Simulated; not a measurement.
# Ni2Ti2O6, PBE +U: a self-consistent calculation at fixed positions

Program: an electronic-structure code (development build), plane waves with its own PAW datasets. The cell matches entry 9007389 of the Crystallography Open Database, at 0.990 times its volume per atom.

## Input

Lengths are in Å, energies in eV and positions fractional. Keys for the starting density, mixing and convergence are left out.

```yaml
crystal:
  lattice:
    - [2.50796608, 1.44797275, 4.5826986]
    - [-2.50796608, 1.44797275, 4.5826986]
    - [0.0, -2.89594551, 4.5826986]
  atoms:
    - { symbol: Ni, position: [0.3506, 0.3506, 0.3506], spin: 2.0 }
    - { symbol: Ni, position: [0.6494, 0.6494, 0.6494], spin: -2.0 }
    - { symbol: Ti, position: [0.1445, 0.1445, 0.1445], spin: 1.0 }
    - { symbol: Ti, position: [0.8555, 0.8555, 0.8555], spin: -1.0 }
    - { symbol: O, position: [0.5606, 0.9482, 0.2277], spin: 0.0 }
    - { symbol: O, position: [0.2277, 0.5606, 0.9482], spin: 0.0 }
    - { symbol: O, position: [0.9482, 0.2277, 0.5606], spin: 0.0 }
    - { symbol: O, position: [0.4394, 0.0518, 0.7723], spin: 0.0 }
    - { symbol: O, position: [0.7723, 0.4394, 0.0518], spin: 0.0 }
    - { symbol: O, position: [0.0518, 0.7723, 0.4394], spin: 0.0 }
kpoints:
  mp_grid: { grid: [4, 4, 4], shift: [0.0, 0.0, 0.0] }
magnetization:
  spin_polarized: true
scf:
  occupations: { method: fermi_dirac }
hamiltonian:
  pseudopotentials: { kind: paw }
  xc: pbe
  hubbard:
    projectors: all-electron-ortho-atomic
    sites: [{ species: Ti, l: d, u_eff: 4.53 }]
basis:
  ecutwfc: 420
```

## Result

- Free energy: -20081.4073 eV per cell, -2008.1407 eV per atom (its zero depends on the PAW datasets)
- Energy extrapolated to zero smearing: -20081.4065 eV per cell
- Valence electrons: 96
- k-points at the start of the run: 14
- Spin: collinear
- Total spin moment of the cell: about 0.0 μB

Electrons near each atom are the smooth valence density's integral over a sphere (radii in Å: Ni 1.38, Ti 1.40, O 0.95). The spheres may overlap, only waves up to 11 Å⁻¹ are summed, and the values aren't ionic charges. The spin moments are the program's own, from other spheres that don't overlap.

| Atom | Electrons | Spin moment, μB |
|---|---|---|
| Ni 1 | 17.61 | 1.53 |
| Ni 2 | 17.61 | -1.53 |
| Ti 3 | 12.15 | -0.02 |
| Ti 4 | 12.15 | 0.02 |
| O 5 | 5.78 | 0.00 |
| O 6 | 5.78 | 0.00 |
| O 7 | 5.78 | 0.00 |
| O 8 | 5.78 | 0.00 |
| O 9 | 5.78 | 0.00 |
| O 10 | 5.78 | 0.00 |

Long-wave Fourier components of the smooth valence density, as its integral over the cell times exp(-iG·r), in electrons:

| h k l | d, Å | Re | Im |
|---|---|---|---|
| 1 1 1 | 4.583 | 10.0 | 0.00 |
| 0 1 0 | 4.142 | -5.54 | 0.00 |
| 0 0 1 | 4.142 | -5.54 | 0.00 |
| 1 0 0 | 4.142 | -5.54 | 0.00 |
| 0 1 1 | 3.672 | -15.9 | 0.00 |
| 1 1 0 | 3.672 | -15.9 | 0.00 |
| 1 0 1 | 3.672 | -15.9 | 0.00 |
| 1 2 1 | 2.695 | -30.0 | 0.00 |
| 1 1 2 | 2.695 | -30.0 | 0.00 |
| 2 1 1 | 2.695 | -30.0 | 0.00 |
| 1 -1 0 | 2.508 | 25.4 | 0.00 |
| 0 1 -1 | 2.508 | 25.4 | 0.00 |
| 1 0 -1 | 2.508 | 25.4 | 0.00 |
| 1 2 2 | 2.323 | -2.33 | 0.00 |

This state isn't known to be the ground state.
